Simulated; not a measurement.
# Sr2Pt4, a composed functional: a self-consistent calculation at fixed positions

Program: an electronic-structure code (development build), plane waves with its own PAW datasets. The cell is a known structure type with other elements put in, at an estimated volume. It was generated, and needn't be a real material.

## Input

Lengths are in Å, energies in eV and positions fractional. Keys for the starting density, mixing and convergence are left out.

```yaml
crystal:
  lattice:
    - [0.0, 3.937271, 3.937271]
    - [3.937271, 0.0, 3.937271]
    - [3.937271, 3.937271, 0.0]
  atoms:
    - { symbol: Sr, position: [0.0, 0.0, 0.0] }
    - { symbol: Sr, position: [0.25, 0.25, 0.25] }
    - { symbol: Pt, position: [0.625, 0.625, 0.625] }
    - { symbol: Pt, position: [0.125, 0.625, 0.625] }
    - { symbol: Pt, position: [0.625, 0.625, 0.125] }
    - { symbol: Pt, position: [0.625, 0.125, 0.625] }
kpoints:
  mp_grid: { grid: [4, 4, 4], shift: [0.0, 0.0, 0.0] }
magnetization:
  spin_polarized: false
scf:
  occupations: { method: fermi_dirac }
  lower_state_search: "off"
hamiltonian:
  pseudopotentials: { kind: paw }
  xc: { exchange: { b88: 0.3, pbe: 0.7 }, correlation: lda }
basis:
  ecutwfc: 420
```

## Result

- Free energy: -57693.8290 eV per cell, -9615.6382 eV per atom (its zero depends on the PAW datasets)
- Energy extrapolated to zero smearing: -57693.7933 eV per cell
- Valence electrons: 92
- k-points at the start of the run: 8
- Spin: not polarised

Electrons near each atom are the smooth valence density's integral over a sphere (radii in Å: Sr 1.40, Pt 1.40). The spheres may overlap, only waves up to 11 Å⁻¹ are summed, and the values aren't ionic charges.

| Atom | Electrons |
|---|---|
| Sr 1 | 8.15 |
| Sr 2 | 8.15 |
| Pt 3 | 17.05 |
| Pt 4 | 17.05 |
| Pt 5 | 17.05 |
| Pt 6 | 17.05 |

Long-wave Fourier components of the smooth valence density, as its integral over the cell times exp(-iG·r), in electrons:

| h k l | d, Å | Re | Im |
|---|---|---|---|
| 0 0 1 | 4.546 | -13.5 | 13.5 |
| 0 1 0 | 4.546 | -13.5 | 13.5 |
| 1 0 0 | 4.546 | -13.5 | 13.5 |
| 1 1 1 | 4.546 | -13.5 | -13.5 |
| 0 1 -1 | 2.784 | 8.27 | 0.00 |
| 1 0 -1 | 2.784 | 8.27 | 0.00 |
| 1 1 2 | 2.784 | 8.27 | 0.00 |
| 1 -1 0 | 2.784 | 8.27 | 0.00 |
| 1 2 1 | 2.784 | 8.27 | 0.00 |
| 2 1 1 | 2.784 | 8.27 | 0.00 |
| 0 1 2 | 2.374 | 15.2 | 15.2 |
| 0 2 1 | 2.374 | 15.2 | 15.2 |
| 1 0 2 | 2.374 | 15.2 | 15.2 |
| 1 -1 1 | 2.374 | 15.2 | -15.2 |

This state isn't known to be the ground state.
